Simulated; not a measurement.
# P4Mg2Si2, PBEsol: a self-consistent calculation at fixed positions

Program: an electronic-structure code (development build), plane waves with its own PAW datasets. The cell is strained, with displaced atoms. It was generated, and needn't be a real material.

## Input

Lengths are in Å, energies in eV and positions fractional. Keys for the starting density, mixing and convergence are left out.

```yaml
crystal:
  lattice:
    - [-0.041908, 6.0646, -0.064747]
    - [5.784955, -0.041908, 0.00445]
    - [2.867597, 3.068471, -5.152656]
  atoms:
    - { symbol: P, position: [0.331883, 0.344981, 0.804057] }
    - { symbol: P, position: [0.613248, 0.148501, 0.256125] }
    - { symbol: P, position: [0.841363, 0.840325, 0.75458] }
    - { symbol: P, position: [0.092689, 0.601524, 0.313152] }
    - { symbol: Mg, position: [0.433139, 0.52167, 0.037855] }
    - { symbol: Mg, position: [0.24702, 0.746142, 0.490751] }
    - { symbol: Si, position: [0.980688, 0.036358, 0.972167] }
    - { symbol: Si, position: [0.76528, 0.23441, 0.521473] }
kpoints:
  mp_grid: { grid: [4, 4, 4], shift: [0.5, 0.0, 0.0] }
magnetization:
  spin_polarized: false
scf:
  occupations: { method: fermi_dirac }
  lower_state_search: "off"
hamiltonian:
  pseudopotentials: { kind: paw }
  xc: pbesol
basis:
  ecutwfc: 420
```

## Result

- Free energy: -8027.0583 eV per cell, -1003.3823 eV per atom (its zero depends on the PAW datasets)
- Energy extrapolated to zero smearing: -8027.0552 eV per cell
- Valence electrons: 48
- k-points at the start of the run: 32
- Spin: not polarised

Electrons near each atom are the smooth valence density's integral over a sphere (radii in Å: P 1.39, Mg 1.40, Si 1.40). The spheres may overlap, only waves up to 11 Å⁻¹ are summed, and the values aren't ionic charges.

| Atom | Electrons |
|---|---|
| P 1 | 4.51 |
| P 2 | 4.40 |
| P 3 | 4.50 |
| P 4 | 4.68 |
| Mg 5 | 9.35 |
| Mg 6 | 9.29 |
| Si 7 | 3.09 |
| Si 8 | 3.18 |

Long-wave Fourier components of the smooth valence density, as its integral over the cell times exp(-iG·r), in electrons:

| h k l | d, Å | Re | Im |
|---|---|---|---|
| 1 0 1 | 5.268 | -8.45 | 5.21 |
| 1 0 0 | 5.168 | -4.44 | -9.05 |
| 0 0 1 | 5.122 | -0.49 | -1.75 |
| 0 1 0 | 5.040 | -6.91 | 6.01 |
| 0 1 1 | 5.034 | -5.40 | -4.13 |
| 1 -1 0 | 4.215 | -1.26 | 4.77 |
| 1 1 1 | 4.156 | 0.32 | -2.08 |
| 1 -1 1 | 3.281 | 17.6 | 11.3 |
| 1 1 2 | 3.249 | 15.9 | -8.45 |
| 1 -1 -1 | 3.229 | 17.2 | -3.01 |
| 1 1 0 | 3.205 | 14.2 | 10.0 |
| 2 0 1 | 3.031 | 7.58 | 3.51 |
| 1 0 2 | 3.003 | -3.49 | -5.61 |
| 1 0 -1 | 2.948 | -5.38 | 1.61 |

This state isn't known to be the ground state.
